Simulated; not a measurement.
# Ni2MnSb, PBE: a self-consistent calculation at fixed positions

Program: an electronic-structure code (development build), plane waves with its own PAW datasets. The cell is strained, with displaced atoms. It was generated, and needn't be a real material.

## Input

Lengths are in Å, energies in eV and positions fractional. Keys for the starting density, mixing and convergence are left out.

```yaml
crystal:
  lattice:
    - [-0.092919, 3.069311, 3.142662]
    - [3.021476, 0.033056, 3.016687]
    - [2.961484, 2.883344, 0.093047]
  atoms:
    - { symbol: Ni, position: [0.269849, 0.245966, 0.239583] }
    - { symbol: Ni, position: [0.738675, 0.73745, 0.762882] }
    - { symbol: Mn, position: [0.51998, 0.46708, 0.54088] }
    - { symbol: Sb, position: [0.991963, 0.981148, 0.998831] }
kpoints:
  mp_grid: { grid: [5, 5, 5], shift: [0.5, 0.0, 0.0] }
magnetization:
  spin_polarized: false
scf:
  occupations: { method: fermi_dirac }
  lower_state_search: "off"
hamiltonian:
  pseudopotentials: { kind: paw }
  xc: pbe
basis:
  ecutwfc: 420
```

## Result

- Free energy: -22061.6643 eV per cell, -5515.4161 eV per atom (its zero depends on the PAW datasets)
- Energy extrapolated to zero smearing: -22061.5291 eV per cell
- Valence electrons: 66
- k-points at the start of the run: 63
- Spin: not polarised

Electrons near each atom are the smooth valence density's integral over a sphere (radii in Å: Ni 1.38, Mn 1.40, Sb 1.40). The spheres may overlap, only waves up to 11 Å⁻¹ are summed, and the values aren't ionic charges.

| Atom | Electrons |
|---|---|
| Ni 1 | 17.91 |
| Ni 2 | 17.89 |
| Mn 3 | 14.59 |
| Sb 4 | 13.40 |

Long-wave Fourier components of the smooth valence density, as the integral over the cell of the density times exp(-iG·r), in electrons:

| h k l | d, Å | Re | Im |
|---|---|---|---|
| 1 0 0 | 3.632 | -4.19 | 2.05 |
| 1 1 1 | 3.485 | 0.09 | 3.76 |
| 0 1 0 | 3.434 | -2.05 | -1.20 |
| 0 0 1 | 3.341 | 0.98 | 2.89 |
| 0 1 1 | 3.035 | -8.03 | -0.62 |
| 1 1 0 | 3.027 | -7.94 | 1.68 |
| 1 0 1 | 2.951 | -8.78 | -2.46 |
| 2 1 1 | 2.194 | 36.5 | -1.19 |
| 1 -1 0 | 2.171 | 36.3 | -4.84 |
| 1 0 -1 | 2.152 | 36.2 | 0.91 |
| 1 2 1 | 2.135 | 36.0 | 3.60 |
| 1 1 2 | 2.064 | 34.4 | -1.92 |
| 0 1 -1 | 2.040 | 33.9 | 5.33 |
| 2 1 0 | 1.873 | 2.66 | 1.48 |

This state isn't known to be the ground state. Spin polarisation was switched off, and a magnetic state may lie much lower.
